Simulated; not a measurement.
# HgO4, a composed functional: a self-consistent calculation at fixed positions

Program: an electronic-structure code (development build), plane waves with its own PAW datasets. The system is an isolated atom, molecule or cluster in a periodic box.

## Input

Lengths are in Å, energies in eV and positions fractional. Keys for the starting density, mixing and convergence are left out.

```yaml
crystal:
  lattice:
    - [14.523696, 0.0, 0.0]
    - [0.0, 14.558074, 0.0]
    - [0.0, 0.0, 14.777118]
  atoms:
    - { symbol: Hg, position: [0.488806026, 0.47308853, 0.489529123] }
    - { symbol: O, position: [0.591232709, 0.407802026, 0.483367391] }
    - { symbol: O, position: [0.514542605, 0.592197974, 0.472874772] }
    - { symbol: O, position: [0.431268038, 0.454510357, 0.598242923] }
    - { symbol: O, position: [0.408767291, 0.437866426, 0.401757077] }
kpoints:
  mp_grid: { grid: [1, 1, 1], shift: [0.0, 0.0, 0.0] }
magnetization:
  spin_polarized: false
scf:
  occupations: { method: gaussian, width: 0.1358 }
  lower_state_search: "off"
hamiltonian:
  pseudopotentials: { kind: paw }
  xc: { exchange: { b88: 0.27, slater: 0.73 }, correlation: lda }
basis:
  ecutwfc: 420
```

## Result

- Free energy: -15860.9577 eV per cell, -3172.1915 eV per atom (its zero depends on the PAW datasets)
- Energy extrapolated to zero smearing: -15860.9576 eV per cell
- Valence electrons: 44
- k-points at the start of the run: 1
- Spin: not polarised

Electrons near each atom are the smooth valence density's integral over a sphere (radii in Å: Hg 1.40, O 0.95). The spheres may overlap, only waves up to 11 Å⁻¹ are summed, and the values aren't ionic charges.

| Atom | Electrons |
|---|---|
| Hg 1 | 20.02 |
| O 2 | 5.51 |
| O 3 | 5.48 |
| O 4 | 5.44 |
| O 5 | 5.45 |

Long-wave Fourier components of the smooth valence density, as its integral over the cell times exp(-iG·r), in electrons:

| h k l | d, Å | Re | Im |
|---|---|---|---|
| 0 0 1 | 14.777 | -40.8 | -2.90 |
| 0 1 0 | 14.558 | -40.2 | -7.20 |
| 1 0 0 | 14.524 | -40.6 | -3.32 |
| 0 1 1 | 10.371 | 36.9 | 8.81 |
| 0 1 -1 | 10.371 | 37.6 | 3.91 |
| 1 0 1 | 10.358 | 37.7 | 4.74 |
| 1 0 -1 | 10.358 | 37.8 | -0.28 |
| 1 1 0 | 10.282 | 36.5 | 9.54 |
| 1 -1 0 | 10.282 | 37.9 | -2.52 |
| 1 1 1 | 8.440 | -34.0 | -9.74 |
| 1 1 -1 | 8.440 | -34.5 | -5.89 |
| 1 -1 1 | 8.440 | -35.0 | 0.54 |
| 1 -1 -1 | 8.440 | -34.8 | 5.12 |
| 0 0 2 | 7.389 | 32.5 | 5.46 |

This state isn't known to be the ground state.
